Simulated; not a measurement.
# S2LaRb, r2SCAN: a self-consistent calculation at fixed positions

Program: an electronic-structure code (development build), plane waves with its own PAW datasets. The cell is a known structure type with other elements put in, at an estimated volume. It was generated, and needn't be a real material.

## Input

Lengths are in Å, energies in eV and positions fractional. Keys for the starting density, mixing and convergence are left out.

```yaml
crystal:
  lattice:
    - [4.34613, 0.0, 0.0]
    - [-2.173065, 3.763861, 0.0]
    - [0.0, -2.509237, 7.751427]
  atoms:
    - { symbol: S, position: [0.2351, 0.4702, 0.7053] }
    - { symbol: S, position: [0.7649, 0.5298, 0.2947] }
    - { symbol: La, position: [0.5, 0.0, 0.5] }
    - { symbol: Rb, position: [0.0, 0.0, 0.0] }
kpoints:
  mp_grid: { grid: [5, 5, 3], shift: [0.0, 0.0, 0.0] }
magnetization:
  spin_polarized: false
scf:
  occupations: { method: fermi_dirac }
  lower_state_search: "off"
hamiltonian:
  pseudopotentials: { kind: paw }
  xc: r2scan
basis:
  ecutwfc: 500
```

## Result

- Free energy: -11363.0000 eV per cell, -2840.7500 eV per atom (its zero depends on the PAW datasets)
- Energy extrapolated to zero smearing: -11363.0000 eV per cell
- Valence electrons: 32
- k-points at the start of the run: 24
- Spin: not polarised

Electrons near each atom are the smooth valence density's integral over a sphere (radii in Å: S 1.32, La 1.40, Rb 1.40). The spheres may overlap, only waves up to 11 Å⁻¹ are summed, and the values aren't ionic charges.

| Atom | Electrons |
|---|---|
| S 1 | 5.34 |
| S 2 | 5.34 |
| La 3 | 8.08 |
| Rb 4 | 7.47 |

Long-wave Fourier components of the smooth valence density, as its integral over the cell times exp(-iG·r), in electrons:

| h k l | d, Å | Re | Im |
|---|---|---|---|
| 0 0 1 | 7.751 | -4.37 | 0.00 |
| 0 0 2 | 3.876 | 4.58 | 0.00 |
| 1 0 0 | 3.716 | 0.63 | 0.00 |
| 1 -1 0 | 3.716 | 0.63 | 0.00 |
| 0 1 -1 | 3.716 | 0.63 | 0.00 |
| 1 0 -1 | 3.581 | 3.31 | 0.00 |
| 1 -1 1 | 3.581 | 3.31 | 0.00 |
| 0 1 0 | 3.581 | 3.31 | 0.00 |
| 1 0 1 | 3.159 | 14.3 | 0.00 |
| 1 -1 -1 | 3.159 | 14.3 | 0.00 |
| 0 1 -2 | 3.159 | 14.3 | 0.00 |
| 0 1 1 | 2.926 | 2.56 | 0.00 |
| 1 0 -2 | 2.926 | 2.56 | 0.00 |
| 1 -1 2 | 2.926 | 2.56 | 0.00 |

This state isn't known to be the ground state.
